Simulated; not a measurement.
# Sb2Be2Na2InTe, r2SCAN: a self-consistent calculation at fixed positions

Program: an electronic-structure code (development build), plane waves with its own PAW datasets. The cell is a stack of two films. It was generated, and needn't be a real material.

## Input

Lengths are in Å, energies in eV and positions fractional. Keys for the starting density, mixing and convergence are left out.

```yaml
crystal:
  lattice:
    - [4.241653, -0.000846, 0.002963]
    - [-2.121559, 3.686313, -0.005547]
    - [0.009152, -0.014496, 13.093688]
  atoms:
    - { symbol: Sb, position: [0.584781, 0.100149, 0.25827] }
    - { symbol: Sb, position: [0.924159, 0.785516, 0.58315] }
    - { symbol: Be, position: [0.604419, 0.152699, 0.580453] }
    - { symbol: Be, position: [0.930061, 0.789677, 0.259986] }
    - { symbol: Na, position: [0.192565, 0.372947, 0.067878] }
    - { symbol: Na, position: [0.312273, 0.467913, 0.432262] }
    - { symbol: In, position: [0.577613, 0.238574, 0.898887] }
    - { symbol: Te, position: [0.220787, 0.609207, 0.761919] }
kpoints:
  mp_grid: { grid: [5, 5, 2], shift: [0.0, 0.5, 0.5] }
magnetization:
  spin_polarized: false
scf:
  occupations: { method: gaussian, width: 0.028 }
  lower_state_search: "off"
hamiltonian:
  pseudopotentials: { kind: paw }
  xc: r2scan
basis:
  ecutwfc: 500
```

## Result

- Free energy: -28769.5836 eV per cell, -3596.1980 eV per atom (its zero depends on the PAW datasets)
- Energy extrapolated to zero smearing: -28769.5828 eV per cell
- Valence electrons: 81
- k-points at the start of the run: 25
- Spin: not polarised

Electrons near each atom are the smooth valence density's integral over a sphere (radii in Å: Sb 1.40, Be 1.31, Na 1.40, In 1.40, Te 1.40). The spheres may overlap, only waves up to 11 Å⁻¹ are summed, and the values aren't ionic charges.

| Atom | Electrons |
|---|---|
| Sb 1 | 13.27 |
| Sb 2 | 13.29 |
| Be 3 | 1.73 |
| Be 4 | 1.71 |
| Na 5 | 8.20 |
| Na 6 | 8.28 |
| In 7 | 11.39 |
| Te 8 | 14.10 |

Long-wave Fourier components of the smooth valence density, as its integral over the cell times exp(-iG·r), in electrons:

| h k l | d, Å | Re | Im |
|---|---|---|---|
| 0 0 1 | 13.094 | -3.83 | 7.40 |
| 0 0 2 | 6.547 | -7.00 | 1.86 |
| 0 0 3 | 4.365 | -4.11 | 7.88 |
| 0 1 0 | 3.686 | -8.48 | -4.35 |
| 1 -1 0 | 3.677 | -9.99 | 2.17 |
| 1 0 0 | 3.676 | -5.74 | -9.04 |
| 0 1 -1 | 3.550 | 13.2 | -7.46 |
| 0 1 1 | 3.546 | -15.3 | -27.6 |
| 1 -1 1 | 3.542 | -4.83 | 0.93 |
| 1 0 1 | 3.539 | -2.53 | 7.48 |
| 1 0 -1 | 3.539 | -13.8 | -12.1 |
| 1 -1 -1 | 3.538 | -14.6 | 3.24 |
| 0 0 4 | 3.273 | 6.29 | -9.43 |
| 0 1 -2 | 3.215 | -18.2 | -0.17 |

This state isn't known to be the ground state.
